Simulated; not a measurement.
# S8Cd2Lu2, r2SCAN +U: a self-consistent calculation at fixed positions

Program: an electronic-structure code (development build), plane waves with its own PAW datasets. The cell is a known structure type with other elements put in, at an estimated volume. It was generated, and needn't be a real material.

## Input

Lengths are in Å, energies in eV and positions fractional. Keys for the starting density, mixing and convergence are left out.

```yaml
crystal:
  lattice:
    - [0.0, 6.313555, 0.0]
    - [6.313555, 0.0, 0.0]
    - [3.156777, 3.156777, -6.83256]
  atoms:
    - { symbol: S, position: [0.235, 0.345, 0.81] }
    - { symbol: S, position: [0.095, 0.205, 0.31] }
    - { symbol: S, position: [0.955, 0.845, 0.81] }
    - { symbol: S, position: [0.595, 0.485, 0.31] }
    - { symbol: S, position: [0.515, 0.905, 0.69] }
    - { symbol: S, position: [0.655, 0.045, 0.19] }
    - { symbol: S, position: [0.795, 0.405, 0.69] }
    - { symbol: S, position: [0.155, 0.765, 0.19] }
    - { symbol: Cd, position: [0.5, 0.5, 0.0] }
    - { symbol: Cd, position: [0.25, 0.75, 0.5] }
    - { symbol: Lu, position: [0.0, 0.0, 0.0] }
    - { symbol: Lu, position: [0.75, 0.25, 0.5] }
kpoints:
  mp_grid: { grid: [3, 3, 3], shift: [0.0, 0.0, 0.5] }
magnetization:
  spin_polarized: false
scf:
  occupations: { method: gaussian, width: 0.0524 }
  lower_state_search: "off"
hamiltonian:
  pseudopotentials: { kind: paw }
  xc: r2scan
  hubbard:
    projectors: all-electron-ortho-atomic
    sites: [{ species: Lu, l: f, u_eff: 1.85 }]
basis:
  ecutwfc: 500
```

## Result

- Free energy: -53270.5079 eV per cell, -4439.2090 eV per atom (its zero depends on the PAW datasets)
- Energy extrapolated to zero smearing: -53270.4958 eV per cell
- Valence electrons: 138
- k-points at the start of the run: 6
- Spin: not polarised

Electrons near each atom are the smooth valence density's integral over a sphere (radii in Å: S 1.32, Cd 1.40, Lu 1.40). The spheres may overlap, only waves up to 11 Å⁻¹ are summed, and the values aren't ionic charges.

| Atom | Electrons |
|---|---|
| S 1 | 5.31 |
| S 2 | 5.31 |
| S 3 | 5.31 |
| S 4 | 5.31 |
| S 5 | 5.31 |
| S 6 | 5.31 |
| S 7 | 5.31 |
| S 8 | 5.31 |
| Cd 9 | 18.44 |
| Cd 10 | 18.44 |
| Lu 11 | 23.89 |
| Lu 12 | 23.89 |

Eigenvalues of the Hubbard occupation matrices (for one spin):

- Lu 11 4f: 0.99 0.99 0.99 0.99 1.00 1.00 1.00
- Lu 12 4f: 0.99 0.99 0.99 0.99 1.00 1.00 1.00

Long-wave Fourier components of the smooth valence density, as its integral over the cell times exp(-iG·r), in electrons:

| h k l | d, Å | Re | Im |
|---|---|---|---|
| 0 1 0 | 5.731 | 6.19 | -6.19 |
| 0 1 1 | 5.731 | 6.19 | 6.19 |
| 1 0 0 | 5.731 | 6.19 | 6.19 |
| 1 0 1 | 5.731 | 6.19 | -6.19 |
| 1 -1 1 | 3.737 | 68.8 | 0.00 |
| 1 1 0 | 3.737 | 68.8 | 0.00 |
| 1 1 2 | 3.737 | 68.8 | 0.00 |
| 1 -1 -1 | 3.737 | 68.8 | 0.00 |
| 0 1 2 | 3.694 | 7.53 | -7.53 |
| 0 1 -1 | 3.694 | 7.53 | 7.53 |
| 1 0 2 | 3.694 | 7.53 | 7.53 |
| 1 0 -1 | 3.694 | 7.53 | -7.53 |
| 0 0 2 | 3.416 | 47.5 | 0.00 |
| 0 2 1 | 3.157 | 50.0 | 0.00 |

This state isn't known to be the ground state.
